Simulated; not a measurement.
# SrBr2, r2SCAN: a self-consistent calculation at fixed positions

Program: an electronic-structure code (development build), plane waves with its own PAW datasets. The cell is a known structure type with other elements put in, then strained and with its atoms displaced. It was generated, and needn't be a real material.

## Input

Lengths are in Å, energies in eV and positions fractional. Keys for the starting density, mixing and convergence are left out.

```yaml
crystal:
  lattice:
    - [0.001491, 3.667916, 3.667085]
    - [3.682537, -0.01584, 3.684417]
    - [3.673393, 3.676103, -0.006696]
  atoms:
    - { symbol: Sr, position: [0.017179, 0.041104, 0.984301] }
    - { symbol: Br, position: [0.162692, 0.249296, 0.335497] }
    - { symbol: Br, position: [0.743761, 0.799506, 0.770187] }
kpoints:
  mp_grid: { grid: [4, 4, 4], shift: [0.0, 0.5, 0.0] }
magnetization:
  spin_polarized: false
scf:
  occupations: { method: fermi_dirac }
  lower_state_search: "off"
hamiltonian:
  pseudopotentials: { kind: paw }
  xc: r2scan
basis:
  ecutwfc: 500
```

## Result

- Free energy: -9147.6143 eV per cell, -3049.2048 eV per atom (its zero depends on the PAW datasets)
- Energy extrapolated to zero smearing: -9147.6143 eV per cell
- Valence electrons: 24
- k-points at the start of the run: 32
- Spin: not polarised

Electrons near each atom are the smooth valence density's integral over a sphere (radii in Å: Sr 1.40, Br 1.40). The spheres may overlap, only waves up to 11 Å⁻¹ are summed, and the values aren't ionic charges.

| Atom | Electrons |
|---|---|
| Sr 1 | 7.99 |
| Br 2 | 6.20 |
| Br 3 | 6.17 |

Long-wave Fourier components of the smooth valence density, as its integral over the cell times exp(-iG·r), in electrons:

| h k l | d, Å | Re | Im |
|---|---|---|---|
| 0 1 0 | 4.264 | 7.57 | -1.84 |
| 0 0 1 | 4.250 | 4.50 | 1.23 |
| 1 1 1 | 4.240 | 4.23 | -1.31 |
| 1 0 0 | 4.237 | 8.49 | -0.01 |
| 1 0 1 | 3.680 | -2.30 | 0.26 |
| 1 1 0 | 3.679 | -1.96 | -3.11 |
| 0 1 1 | 3.677 | -1.44 | 2.85 |
| 0 1 -1 | 2.610 | 7.56 | -0.64 |
| 1 2 1 | 2.605 | 7.08 | -3.28 |
| 1 -1 0 | 2.604 | 7.67 | 2.41 |
| 1 1 2 | 2.598 | 7.38 | -2.75 |
| 1 0 -1 | 2.597 | 6.83 | 1.42 |
| 2 1 1 | 2.593 | 7.32 | -1.02 |
| 1 -1 1 | 2.225 | 2.61 | 0.68 |

This state isn't known to be the ground state.
